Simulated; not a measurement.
# Ni2Ti4O8, PBE +U: a self-consistent calculation at fixed positions

Program: an electronic-structure code (development build), plane waves with its own PAW datasets. The cell is a known structure type with other elements put in, at an estimated volume. It was generated, and needn't be a real material.

## Input

Lengths are in Å, energies in eV and positions fractional. Keys for the starting density, mixing and convergence are left out.

```yaml
crystal:
  lattice:
    - [0.0, 4.19820638, 4.19820638]
    - [4.19820638, 0.0, 4.19820638]
    - [4.19820638, 4.19820638, 0.0]
  atoms:
    - { symbol: Ni, position: [0.0, 0.0, 0.0], spin: 2.0 }
    - { symbol: Ni, position: [0.25, 0.25, 0.25], spin: 2.0 }
    - { symbol: Ti, position: [0.625, 0.625, 0.625], spin: -1.0 }
    - { symbol: Ti, position: [0.125, 0.625, 0.625], spin: -1.0 }
    - { symbol: Ti, position: [0.625, 0.625, 0.125], spin: -1.0 }
    - { symbol: Ti, position: [0.625, 0.125, 0.625], spin: -1.0 }
    - { symbol: O, position: [0.385, 0.385, 0.385] }
    - { symbol: O, position: [0.405, 0.865, 0.865] }
    - { symbol: O, position: [0.385, 0.385, 0.845] }
    - { symbol: O, position: [0.865, 0.405, 0.865] }
    - { symbol: O, position: [0.845, 0.385, 0.385] }
    - { symbol: O, position: [0.865, 0.865, 0.865] }
    - { symbol: O, position: [0.385, 0.845, 0.385] }
    - { symbol: O, position: [0.865, 0.865, 0.405] }
kpoints:
  mp_grid: { grid: [4, 4, 4], shift: [0.0, 0.0, 0.0] }
magnetization:
  spin_polarized: true
scf:
  occupations: { method: fermi_dirac }
hamiltonian:
  pseudopotentials: { kind: paw }
  xc: pbe
  hubbard:
    projectors: atomic
    sites:
      - { species: Ni, l: d, u_eff: 4.91 }
      - { species: Ti, l: d, u_eff: 5.62 }
basis:
  ecutwfc: 420
```

## Result

- Free energy: -26203.8332 eV per cell, -1871.7024 eV per atom (its zero depends on the PAW datasets)
- Energy extrapolated to zero smearing: -26203.8318 eV per cell
- Valence electrons: 132
- k-points at the start of the run: 36 (the crystal's symmetry wasn't imposed)
- Spin: collinear
- Total spin moment of the cell: about 0.0 μB

Electrons near each atom are the smooth valence density's integral over a sphere (radii in Å: Ni 1.38, Ti 1.40, O 0.95). The spheres may overlap, only waves up to 11 Å⁻¹ are summed, and the values aren't ionic charges. The spin moments are the program's own, from other spheres that don't overlap.

| Atom | Electrons | Spin moment, μB |
|---|---|---|
| Ni 1 | 17.77 | 1.53 |
| Ni 2 | 17.77 | 1.53 |
| Ti 3 | 11.68 | -0.67 |
| Ti 4 | 11.71 | -0.68 |
| Ti 5 | 11.70 | -0.69 |
| Ti 6 | 11.70 | -0.69 |
| O 7 | 5.81 | 0.07 |
| O 8 | 5.83 | 0.04 |
| O 9 | 5.82 | 0.06 |
| O 10 | 5.82 | 0.06 |
| O 11 | 5.83 | 0.04 |
| O 12 | 5.81 | 0.07 |
| O 13 | 5.82 | 0.06 |
| O 14 | 5.82 | 0.06 |

Long-wave Fourier components of the smooth valence density, as its integral over the cell times exp(-iG·r), in electrons:

| h k l | d, Å | Re | Im |
|---|---|---|---|
| 0 0 1 | 4.848 | -0.56 | 0.56 |
| 0 1 0 | 4.848 | -0.56 | 0.56 |
| 1 0 0 | 4.848 | -0.63 | 0.63 |
| 1 1 1 | 4.848 | -0.50 | -0.50 |
| 0 1 1 | 4.198 | 0.00 | -0.04 |
| 1 0 1 | 4.198 | 0.00 | 0.16 |
| 1 1 0 | 4.198 | 0.00 | 0.16 |
| 0 1 -1 | 2.969 | 27.5 | 0.00 |
| 1 0 -1 | 2.969 | 27.5 | 0.00 |
| 1 1 2 | 2.969 | 27.5 | 0.00 |
| 1 2 1 | 2.969 | 27.5 | 0.00 |
| 1 -1 0 | 2.969 | 27.5 | 0.00 |
| 2 1 1 | 2.969 | 27.4 | 0.00 |
| 0 1 2 | 2.532 | 20.4 | 20.4 |

This state isn't known to be the ground state.
